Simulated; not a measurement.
# P4Sc4, a composed functional: a self-consistent calculation at fixed positions

Program: an electronic-structure code (development build), plane waves with its own PAW datasets. The cell is strained, with displaced atoms. It was generated, and needn't be a real material.

## Input

Lengths are in Å, energies in eV and positions fractional. Keys for the starting density, mixing and convergence are left out.

```yaml
crystal:
  lattice:
    - [-5.387685, -0.052734, -0.016421]
    - [0.016421, 0.018892, 5.27955]
    - [-2.632899, 5.322139, 2.650457]
  atoms:
    - { symbol: P, position: [0.261609, 0.305072, 0.456326] }
    - { symbol: P, position: [0.762093, 0.798068, 0.509867] }
    - { symbol: P, position: [0.03975, 0.444672, 0.98799] }
    - { symbol: P, position: [0.501839, 0.974073, 0.970665] }
    - { symbol: Sc, position: [0.966869, 0.035932, 0.021388] }
    - { symbol: Sc, position: [0.548524, 0.489393, 0.938479] }
    - { symbol: Sc, position: [0.214933, 0.737092, 0.499587] }
    - { symbol: Sc, position: [0.702754, 0.196826, 0.517074] }
kpoints:
  mp_grid: { grid: [4, 4, 4], shift: [0.5, 0.0, 0.0] }
magnetization:
  spin_polarized: false
scf:
  occupations: { method: fermi_dirac, width: 0.0762 }
  lower_state_search: "off"
hamiltonian:
  pseudopotentials: { kind: paw }
  xc:
    exchange: { pbe: { weight: 1.0, kappa: 1.211, mu: 0.1696 } }
    correlation: pbe
basis:
  ecutwfc: 420
```

## Result

- Free energy: -11493.8537 eV per cell, -1436.7317 eV per atom (its zero depends on the PAW datasets)
- Energy extrapolated to zero smearing: -11493.8465 eV per cell
- Valence electrons: 64
- k-points at the start of the run: 32
- Spin: not polarised

Electrons near each atom are the smooth valence density's integral over a sphere (radii in Å: P 1.39, Sc 1.40). The spheres may overlap, only waves up to 11 Å⁻¹ are summed, and the values aren't ionic charges.

| Atom | Electrons |
|---|---|
| P 1 | 4.57 |
| P 2 | 5.04 |
| P 3 | 4.89 |
| P 4 | 4.67 |
| Sc 5 | 9.89 |
| Sc 6 | 9.72 |
| Sc 7 | 9.67 |
| Sc 8 | 9.93 |

Long-wave Fourier components of the smooth valence density, as the integral over the cell of the density times exp(-iG·r), in electrons:

| h k l | d, Å | Re | Im |
|---|---|---|---|
| 0 0 1 | 5.338 | -0.62 | 3.34 |
| 1 0 0 | 4.848 | -0.50 | 3.38 |
| 1 0 1 | 4.772 | -1.44 | -1.39 |
| 0 1 1 | 4.746 | -1.77 | -6.93 |
| 0 1 0 | 4.719 | 1.95 | -2.69 |
| 1 -1 0 | 3.782 | -0.78 | 3.13 |
| 1 1 1 | 3.759 | 1.08 | -9.12 |
| 1 -1 -1 | 3.114 | 15.8 | 1.82 |
| 1 1 0 | 3.086 | 16.6 | 5.23 |
| 1 1 2 | 3.061 | 16.5 | 5.31 |
| 1 -1 1 | 3.059 | 18.1 | 1.61 |
| 1 0 -1 | 2.997 | 2.86 | 6.15 |
| 0 1 2 | 2.961 | 2.65 | -7.77 |
| 1 0 2 | 2.943 | 2.93 | -3.65 |

This state isn't known to be the ground state.
